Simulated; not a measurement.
# Ba2S6, r2SCAN: a self-consistent calculation at fixed positions

Program: an electronic-structure code (development build), plane waves with its own PAW datasets. The cell is a known structure type with other elements put in, at an estimated volume. It was generated, and needn't be a real material.

## Input

Lengths are in Å, energies in eV and positions fractional. Keys for the starting density, mixing and convergence are left out.

```yaml
crystal:
  lattice:
    - [7.08441, 0.0, 0.0]
    - [0.0, 7.08441, 0.0]
    - [0.0, 0.0, 4.133342]
  atoms:
    - { symbol: Ba, position: [0.0, 0.0, 0.0] }
    - { symbol: Ba, position: [0.5, 0.5, 0.0] }
    - { symbol: S, position: [0.19189, 0.69189, 0.48317] }
    - { symbol: S, position: [0.69189, 0.80811, 0.51683] }
    - { symbol: S, position: [0.80811, 0.30811, 0.48317] }
    - { symbol: S, position: [0.30811, 0.19189, 0.51683] }
    - { symbol: S, position: [0.0, 0.5, 0.17332] }
    - { symbol: S, position: [0.5, 0.0, 0.82668] }
kpoints:
  mp_grid: { grid: [3, 3, 4], shift: [0.5, 0.5, 0.0] }
magnetization:
  spin_polarized: false
scf:
  occupations: { method: methfessel_paxton, width: 0.0758 }
  lower_state_search: "off"
hamiltonian:
  pseudopotentials: { kind: paw }
  xc: r2scan
basis:
  ecutwfc: 500
```

## Result

- Free energy: -17372.9995 eV per cell, -2171.6249 eV per atom (its zero depends on the PAW datasets)
- Energy extrapolated to zero smearing: -17372.9995 eV per cell
- Valence electrons: 56
- k-points at the start of the run: 9
- Spin: not polarised

Electrons near each atom are the smooth valence density's integral over a sphere (radii in Å: Ba 1.40, S 1.32). The spheres may overlap, only waves up to 11 Å⁻¹ are summed, and the values aren't ionic charges.

| Atom | Electrons |
|---|---|
| Ba 1 | 7.33 |
| Ba 2 | 7.33 |
| S 3 | 5.21 |
| S 4 | 5.21 |
| S 5 | 5.21 |
| S 6 | 5.21 |
| S 7 | 5.12 |
| S 8 | 5.12 |

Long-wave Fourier components of the smooth valence density, as its integral over the cell times exp(-iG·r), in electrons:

| h k l | d, Å | Re | Im |
|---|---|---|---|
| 1 1 0 | 5.009 | 1.78 | 0.00 |
| 1 -1 0 | 5.009 | 1.78 | 0.00 |
| 0 0 1 | 4.133 | -1.37 | 0.00 |
| 0 1 1 | 3.570 | 0.00 | 6.07 |
| 0 1 -1 | 3.570 | 0.00 | -6.07 |
| 1 0 1 | 3.570 | 0.00 | -6.07 |
| 1 0 -1 | 3.570 | 0.00 | 6.07 |
| 0 2 0 | 3.542 | 5.28 | 0.00 |
| 2 0 0 | 3.542 | 5.28 | 0.00 |
| 1 1 1 | 3.188 | 6.22 | -1.20 |
| 1 1 -1 | 3.188 | 6.22 | 1.20 |
| 1 -1 1 | 3.188 | 6.22 | 1.20 |
| 1 -1 -1 | 3.188 | 6.22 | -1.20 |
| 1 2 0 | 3.168 | -7.01 | 0.00 |

This state isn't known to be the ground state.
